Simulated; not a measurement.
# Fe2O4, PBE +U: a self-consistent calculation at fixed positions

Program: an electronic-structure code (development build), plane waves with its own PAW datasets. The cell is a known structure type with other elements put in, at an estimated volume. It was generated, and needn't be a real material.

## Input

Lengths are in Å, energies in eV and positions fractional. Keys for the starting density, mixing and convergence are left out.

```yaml
crystal:
  lattice:
    - [4.56376607, 0.0, 0.0]
    - [0.0, 4.56376607, 0.0]
    - [0.0, 0.0, 2.99999928]
  atoms:
    - { symbol: Fe, position: [0.0, 0.0, 0.0], spin: 4.0 }
    - { symbol: Fe, position: [0.5, 0.5, 0.5], spin: -4.0 }
    - { symbol: O, position: [0.304, 0.304, 0.0] }
    - { symbol: O, position: [0.696, 0.696, 0.0] }
    - { symbol: O, position: [0.804, 0.196, 0.5] }
    - { symbol: O, position: [0.196, 0.804, 0.5] }
kpoints:
  mp_grid: { grid: [4, 4, 6], shift: [0.0, 0.0, 0.0] }
magnetization:
  spin_polarized: true
scf:
  occupations: { method: fermi_dirac }
hamiltonian:
  pseudopotentials: { kind: paw }
  xc: pbe
  hubbard:
    projectors: all-electron-ortho-atomic
    sites: [{ species: Fe, l: d, u_eff: 1.61 }]
basis:
  ecutwfc: 420
```

## Result

- Free energy: -11225.0988 eV per cell, -1870.8498 eV per atom (its zero depends on the PAW datasets)
- Energy extrapolated to zero smearing: -11225.0393 eV per cell
- Valence electrons: 56
- k-points at the start of the run: 28
- Spin: collinear
- Total spin moment of the cell: about 0.0 μB

Electrons near each atom are the smooth valence density's integral over a sphere (radii in Å: Fe 1.40, O 0.95). The spheres may overlap, only waves up to 11 Å⁻¹ are summed, and the values aren't ionic charges. The spin moments are the program's own, from other spheres that don't overlap.

| Atom | Electrons | Spin moment, μB |
|---|---|---|
| Fe 1 | 16.19 | 3.04 |
| Fe 2 | 16.19 | -3.04 |
| O 3 | 5.61 | -0.06 |
| O 4 | 5.61 | -0.06 |
| O 5 | 5.61 | 0.06 |
| O 6 | 5.61 | 0.06 |

Long-wave Fourier components of the smooth valence density, as its integral over the cell times exp(-iG·r), in electrons:

| h k l | d, Å | Re | Im |
|---|---|---|---|
| 1 1 0 | 3.227 | 25.1 | 0.00 |
| 1 -1 0 | 3.227 | 25.1 | 0.00 |
| 0 1 1 | 2.507 | 14.8 | 0.00 |
| 0 1 -1 | 2.507 | 14.8 | 0.00 |
| 1 0 1 | 2.507 | 14.8 | 0.00 |
| 1 0 -1 | 2.507 | 14.8 | 0.00 |
| 0 2 0 | 2.282 | 7.85 | 0.00 |
| 2 0 0 | 2.282 | 7.85 | 0.00 |
| 1 1 1 | 2.197 | -12.0 | 0.00 |
| 1 1 -1 | 2.197 | -12.0 | 0.00 |
| 1 -1 1 | 2.197 | 12.0 | 0.00 |
| 1 -1 -1 | 2.197 | 12.0 | 0.00 |
| 1 2 0 | 2.041 | 7.26 | 0.00 |
| 1 -2 0 | 2.041 | -7.26 | 0.00 |

This state isn't known to be the ground state.
